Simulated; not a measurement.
# Sb2Be2Na2, a composed functional: a self-consistent calculation at fixed positions

Program: an electronic-structure code (development build), plane waves with its own PAW datasets. The cell is a slab in vacuum. It was generated, and needn't be a real material.

## Input

Lengths are in Å, energies in eV and positions fractional. Keys for the starting density, mixing and convergence are left out.

```yaml
crystal:
  lattice:
    - [4.115014, 0.0, 0.0]
    - [-2.237167, -9.802902, 0.0]
    - [0.0, 0.0, 20.03138269]
  atoms:
    - { symbol: Sb, position: [0.048961, 0.140591, 0.56557583] }
    - { symbol: Sb, position: [0.359617, 0.753006, 0.42433416] }
    - { symbol: Be, position: [0.801931, 0.699234, 0.4804149] }
    - { symbol: Be, position: [0.565229, 0.182177, 0.51006126] }
    - { symbol: Na, position: [0.415847, 0.879855, 0.57566584] }
    - { symbol: Na, position: [0.180099, 0.439292, 0.49227123] }
kpoints:
  mp_grid: { grid: [5, 2, 1], shift: [0.0, 0.0, 0.0] }
magnetization:
  spin_polarized: false
scf:
  occupations: { method: fermi_dirac }
  lower_state_search: "off"
hamiltonian:
  pseudopotentials: { kind: paw }
  xc:
    exchange: { pbe: { weight: 1.0, kappa: 0.803, mu: 0.246 } }
    correlation: { pbe: { weight: 1.0, beta: 0.0697 } }
efield:
  axis: 3
  dipole_correction: true
basis:
  ecutwfc: 420
```

## Result

- Free energy: -16174.6214 eV per cell, -2695.7702 eV per atom (its zero depends on the PAW datasets)
- Energy extrapolated to zero smearing: -16174.5887 eV per cell
- Valence electrons: 52
- k-points at the start of the run: 6
- Spin: not polarised

Electrons near each atom are the smooth valence density's integral over a sphere (radii in Å: Sb 1.40, Be 1.31, Na 1.40). The spheres may overlap, only waves up to 11 Å⁻¹ are summed, and the values aren't ionic charges.

| Atom | Electrons |
|---|---|
| Sb 1 | 13.18 |
| Sb 2 | 13.10 |
| Be 3 | 1.62 |
| Be 4 | 1.59 |
| Na 5 | 8.19 |
| Na 6 | 8.18 |

Long-wave Fourier components of the smooth valence density, as its integral over the cell times exp(-iG·r), in electrons:

| h k l | d, Å | Re | Im |
|---|---|---|---|
| 0 0 1 | 20.031 | -47.4 | 2.62 |
| 0 0 2 | 10.016 | 35.0 | -4.79 |
| 0 1 0 | 9.803 | 7.78 | 5.86 |
| 0 1 1 | 8.805 | 2.19 | 2.17 |
| 0 1 -1 | 8.805 | -14.7 | -11.3 |
| 0 1 2 | 7.006 | -12.4 | -10.7 |
| 0 1 -2 | 7.006 | 16.6 | 13.0 |
| 0 0 3 | 6.677 | -18.7 | 6.10 |
| 0 1 3 | 5.519 | 20.2 | 17.6 |
| 0 1 -3 | 5.519 | -13.2 | -11.1 |
| 0 0 4 | 5.008 | 2.73 | -6.28 |
| 0 2 0 | 4.902 | -10.0 | -0.17 |
| 0 2 1 | 4.761 | 9.97 | 4.37 |
| 0 2 -1 | 4.761 | 6.83 | -4.50 |

This state isn't known to be the ground state.
